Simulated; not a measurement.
# Pb2Bi2Cl2O4, PBE: a self-consistent calculation at fixed positions

Program: an electronic-structure code (development build), plane waves with its own PAW datasets. The cell is strained, with displaced atoms. It was generated, and needn't be a real material.

## Input

Lengths are in Å, energies in eV and positions fractional. Keys for the starting density, mixing and convergence are left out.

```yaml
crystal:
  lattice:
    - [-5.75666, 0.016109, -0.008881]
    - [0.01596, -5.762534, -0.00104]
    - [2.888135, -0.006895, 6.485496]
  atoms:
    - { symbol: Pb, position: [0.390479, 0.739708, 0.771708] }
    - { symbol: Pb, position: [0.636175, 0.257215, 0.225062] }
    - { symbol: Bi, position: [0.106117, 0.757936, 0.189355] }
    - { symbol: Bi, position: [0.924141, 0.259274, 0.834542] }
    - { symbol: Cl, position: [0.773367, 0.748396, 0.500376] }
    - { symbol: Cl, position: [0.287229, 0.245443, 0.547228] }
    - { symbol: O, position: [0.752354, 0.00227, 0.996304] }
    - { symbol: O, position: [0.217917, 0.49227, 0.995741] }
    - { symbol: O, position: [0.315701, 0.004335, 0.010227] }
    - { symbol: O, position: [0.79133, 0.477472, 0.005532] }
kpoints:
  mp_grid: { grid: [4, 3, 3], shift: [0.0, 0.5, 0.5] }
magnetization:
  spin_polarized: false
scf:
  occupations: { method: fermi_dirac }
  lower_state_search: "off"
hamiltonian:
  pseudopotentials: { kind: paw }
  xc: pbe
basis:
  ecutwfc: 420
```

## Result

- Free energy: -53036.1212 eV per cell, -5303.6121 eV per atom (its zero depends on the PAW datasets)
- Energy extrapolated to zero smearing: -53036.1212 eV per cell
- Valence electrons: 96
- k-points at the start of the run: 19
- Spin: not polarised

Electrons near each atom are the smooth valence density's integral over a sphere (radii in Å: Pb 1.40, Bi 1.40, Cl 1.28, O 0.95). The spheres may overlap, only waves up to 11 Å⁻¹ are summed, and the values aren't ionic charges.

| Atom | Electrons |
|---|---|
| Pb 1 | 11.76 |
| Pb 2 | 11.82 |
| Bi 3 | 12.52 |
| Bi 4 | 12.79 |
| Cl 5 | 6.16 |
| Cl 6 | 6.17 |
| O 7 | 5.55 |
| O 8 | 5.63 |
| O 9 | 5.53 |
| O 10 | 5.63 |

Long-wave Fourier components of the smooth valence density, as its integral over the cell times exp(-iG·r), in electrons:

| h k l | d, Å | Re | Im |
|---|---|---|---|
| 0 0 1 | 6.481 | 25.3 | 0.78 |
| 0 1 0 | 5.763 | -1.15 | -1.38 |
| 1 0 -1 | 5.267 | 1.88 | 1.47 |
| 1 0 0 | 5.255 | 3.70 | -0.02 |
| 0 1 -1 | 4.307 | -0.92 | -1.70 |
| 0 1 1 | 4.306 | 0.35 | -4.32 |
| 1 -1 -1 | 3.897 | 8.73 | 0.19 |
| 1 -1 0 | 3.893 | -18.2 | 0.36 |
| 1 1 -1 | 3.878 | -14.3 | 1.62 |
| 1 1 0 | 3.873 | 10.8 | -0.62 |
| 1 0 -2 | 3.461 | 9.30 | -0.61 |
| 1 0 1 | 3.451 | 9.59 | -0.43 |
| 0 0 2 | 3.240 | 0.38 | -1.44 |
| 1 -1 -2 | 2.971 | 31.6 | 1.16 |

This state isn't known to be the ground state.
